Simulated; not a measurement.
# Pd2Tl2F8, r2SCAN: a self-consistent calculation at fixed positions

Program: an electronic-structure code (development build), plane waves with its own PAW datasets. The cell is a known structure type with other elements put in, then strained and with its atoms displaced. It was generated, and needn't be a real material.

## Input

Lengths are in Å, energies in eV and positions fractional. Keys for the starting density, mixing and convergence are left out.

```yaml
crystal:
  lattice:
    - [0.05908, 4.887844, -0.149714]
    - [5.103645, -2.381556, 0.030621]
    - [1.7608, 0.263867, -8.058889]
  atoms:
    - { symbol: Pd, position: [0.981567, 0.505053, 0.507261] }
    - { symbol: Pd, position: [0.504191, 0.520499, 0.007578] }
    - { symbol: Tl, position: [0.234675, 0.001597, 0.75854] }
    - { symbol: Tl, position: [0.790689, 0.011053, 0.246806] }
    - { symbol: F, position: [0.768531, 0.103497, 0.57015] }
    - { symbol: F, position: [0.663087, 0.874045, 0.923878] }
    - { symbol: F, position: [0.209623, 0.884761, 0.428541] }
    - { symbol: F, position: [0.327015, 0.121817, 0.067301] }
    - { symbol: F, position: [0.719461, 0.548809, 0.658292] }
    - { symbol: F, position: [0.16012, 0.446348, 0.861356] }
    - { symbol: F, position: [0.286066, 0.471026, 0.350493] }
    - { symbol: F, position: [0.818128, 0.533471, 0.145397] }
kpoints:
  mp_grid: { grid: [4, 4, 3], shift: [0.5, 0.0, 0.5] }
magnetization:
  spin_polarized: false
scf:
  occupations: { method: fermi_dirac }
  lower_state_search: "off"
hamiltonian:
  pseudopotentials: { kind: paw }
  xc: r2scan
basis:
  ecutwfc: 500
```

## Result

- Free energy: -43361.6261 eV per cell, -3613.4688 eV per atom (its zero depends on the PAW datasets)
- Energy extrapolated to zero smearing: -43361.4610 eV per cell
- Valence electrons: 118
- k-points at the start of the run: 24
- Spin: not polarised

Electrons near each atom are the smooth valence density's integral over a sphere (radii in Å: Pd 1.40, Tl 1.40, F 0.96). The spheres may overlap, only waves up to 11 Å⁻¹ are summed, and the values aren't ionic charges.

| Atom | Electrons |
|---|---|
| Pd 1 | 17.56 |
| Pd 2 | 17.59 |
| Tl 3 | 11.02 |
| Tl 4 | 11.01 |
| F 5 | 6.65 |
| F 6 | 6.75 |
| F 7 | 6.68 |
| F 8 | 6.67 |
| F 9 | 6.70 |
| F 10 | 6.63 |
| F 11 | 6.65 |
| F 12 | 6.66 |

Long-wave Fourier components of the smooth valence density, as its integral over the cell times exp(-iG·r), in electrons:

| h k l | d, Å | Re | Im |
|---|---|---|---|
| 0 0 1 | 8.032 | 1.62 | 0.25 |
| 0 1 0 | 5.005 | -15.7 | 2.04 |
| 0 1 1 | 4.745 | -1.40 | 0.73 |
| 1 0 0 | 4.405 | 2.66 | 2.11 |
| 1 -1 0 | 4.369 | 2.70 | -0.62 |
| 1 0 1 | 4.136 | -23.6 | -1.80 |
| 0 0 2 | 4.016 | 18.0 | -1.11 |
| 1 -1 -1 | 3.908 | 23.0 | 4.48 |
| 0 1 -1 | 3.880 | 0.08 | -0.48 |
| 1 -1 1 | 3.771 | 36.5 | 1.28 |
| 1 0 -1 | 3.636 | -33.0 | -1.51 |
| 0 1 2 | 3.537 | -30.1 | 4.69 |
| 1 0 2 | 3.221 | 17.0 | 1.17 |
| 1 -1 -2 | 3.021 | 14.6 | 0.13 |

This state isn't known to be the ground state.
